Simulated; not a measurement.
# Mn12Dy, PBE: a self-consistent calculation at fixed positions

Program: an electronic-structure code (development build), plane waves with its own PAW datasets. The cell is strained, with displaced atoms. It was generated, and needn't be a real material.

## Input

Lengths are in Å, energies in eV and positions fractional. Keys for the starting density, mixing and convergence are left out.

```yaml
crystal:
  lattice:
    - [-0.0127, 0.002942, 4.646883]
    - [4.267939, -4.35552, 2.309196]
    - [4.225866, 4.300747, -2.332329]
  atoms:
    - { symbol: Mn, position: [0.504151, 0.780391, 0.774355] }
    - { symbol: Mn, position: [0.28672, 0.212786, 0.764807] }
    - { symbol: Mn, position: [0.504953, 0.214463, 0.228023] }
    - { symbol: Mn, position: [0.722103, 0.771821, 0.235342] }
    - { symbol: Mn, position: [0.508122, 0.0016, 0.512525] }
    - { symbol: Mn, position: [0.502561, 0.494455, 0.99301] }
    - { symbol: Mn, position: [0.98946, 0.999396, 0.492822] }
    - { symbol: Mn, position: [0.992903, 0.480407, 0.995127] }
    - { symbol: Dy, position: [0.019989, 0.0015, 0.001223] }
    - { symbol: Mn, position: [0.014616, 0.351851, 0.360741] }
    - { symbol: Mn, position: [0.349417, 0.653602, 0.338414] }
    - { symbol: Mn, position: [0.993542, 0.657127, 0.638973] }
    - { symbol: Mn, position: [0.656034, 0.350434, 0.647016] }
kpoints:
  mp_grid: { grid: [5, 3, 3], shift: [0.0, 0.0, 0.0] }
magnetization:
  spin_polarized: false
scf:
  occupations: { method: fermi_dirac }
  lower_state_search: "off"
hamiltonian:
  pseudopotentials: { kind: paw }
  xc: pbe
basis:
  ecutwfc: 420
```

## Result

- Free energy: -57386.1817 eV per cell, -4414.3217 eV per atom (its zero depends on the PAW datasets)
- Energy extrapolated to zero smearing: -57385.5115 eV per cell
- Valence electrons: 200
- k-points at the start of the run: 23
- Spin: not polarised

Electrons near each atom are the smooth valence density's integral over a sphere (radii in Å: Mn 1.40, Dy 1.40). The spheres may overlap, only waves up to 11 Å⁻¹ are summed, and the values aren't ionic charges.

| Atom | Electrons |
|---|---|
| Mn 1 | 14.81 |
| Mn 2 | 14.95 |
| Mn 3 | 14.83 |
| Mn 4 | 14.91 |
| Mn 5 | 15.28 |
| Mn 6 | 15.07 |
| Mn 7 | 15.21 |
| Mn 8 | 15.06 |
| Dy 9 | 18.01 |
| Mn 10 | 14.68 |
| Mn 11 | 14.66 |
| Mn 12 | 14.69 |
| Mn 13 | 14.72 |

Long-wave Fourier components of the smooth valence density, as its integral over the cell times exp(-iG·r), in electrons:

| h k l | d, Å | Re | Im |
|---|---|---|---|
| 0 1 0 | 6.102 | -3.09 | -1.42 |
| 0 0 1 | 6.025 | -8.76 | 0.58 |
| 0 1 -1 | 4.329 | -16.8 | -2.21 |
| 0 1 1 | 4.247 | -14.0 | -0.67 |
| 1 0 0 | 4.096 | -3.74 | 0.70 |
| 1 1 -1 | 4.092 | -0.52 | -4.21 |
| 1 0 -1 | 4.086 | -2.65 | -1.23 |
| 1 1 0 | 4.067 | -4.92 | -2.61 |
| 0 2 0 | 3.051 | 1.70 | 0.98 |
| 0 0 2 | 3.013 | 2.49 | 0.28 |
| 1 -1 0 | 2.982 | 9.58 | -1.38 |
| 1 2 -1 | 2.972 | 8.19 | 3.54 |
| 1 -1 -1 | 2.964 | 7.08 | -0.68 |
| 1 1 -2 | 2.961 | 10.4 | -2.44 |

This state isn't known to be the ground state.
